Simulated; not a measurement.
# NH3, r2SCAN: a self-consistent calculation at fixed positions

Program: an electronic-structure code (development build), plane waves with its own PAW datasets. The system is an isolated atom, molecule or cluster in a periodic box.

## Input

Lengths are in Å, energies in eV and positions fractional. Keys for the starting density, mixing and convergence are left out.

```yaml
crystal:
  lattice:
    - [12.614852, 0.0, 0.0]
    - [0.0, 13.085019, 0.0]
    - [0.0, 0.0, 13.048547]
  atoms:
    - { symbol: "N", position: [0.516946591, 0.50174568, 0.516196374] }
    - { symbol: H, position: [0.539118474, 0.475093646, 0.445563204] }
    - { symbol: H, position: [0.460881526, 0.555678722, 0.504494966] }
    - { symbol: H, position: [0.484036626, 0.444321278, 0.554436796] }
kpoints:
  mp_grid: { grid: [1, 1, 1], shift: [0.0, 0.0, 0.0] }
magnetization:
  spin_polarized: false
scf:
  occupations: { method: fixed }
  lower_state_search: "off"
hamiltonian:
  pseudopotentials: { kind: paw }
  xc: r2scan
basis:
  ecutwfc: 500
```

## Result

- Free energy: -433.6404 eV per cell, -108.4101 eV per atom (its zero depends on the PAW datasets)
- Valence electrons: 8
- k-points at the start of the run: 1
- Spin: not polarised

Electrons near each atom are the smooth valence density's integral over a sphere (radii in Å: N 1.02, H 0.66). The spheres may overlap, only waves up to 11 Å⁻¹ are summed, and the values aren't ionic charges.

| Atom | Electrons |
|---|---|
| N 1 | 5.48 |
| H 2 | 0.95 |
| H 3 | 0.98 |
| H 4 | 1.01 |

Long-wave Fourier components of the smooth valence density, as its integral over the cell times exp(-iG·r), in electrons:

| h k l | d, Å | Re | Im |
|---|---|---|---|
| 0 1 0 | 13.085 | -7.71 | -0.05 |
| 0 0 1 | 13.049 | -7.69 | 0.59 |
| 1 0 0 | 12.615 | -7.69 | 0.53 |
| 0 1 1 | 9.240 | 7.44 | -0.54 |
| 0 1 -1 | 9.240 | 7.40 | 0.59 |
| 1 1 0 | 9.082 | 7.46 | -0.48 |
| 1 -1 0 | 9.082 | 7.39 | -0.58 |
| 1 0 1 | 9.069 | 7.40 | -1.08 |
| 1 0 -1 | 9.069 | 7.40 | 0.07 |
| 1 1 1 | 7.454 | -7.19 | 1.00 |
| 1 1 -1 | 7.454 | -7.16 | -0.06 |
| 1 -1 1 | 7.454 | -7.08 | 1.10 |
| 1 -1 -1 | 7.454 | -7.13 | -0.03 |
| 0 2 0 | 6.543 | 6.92 | 0.09 |

This state isn't known to be the ground state.
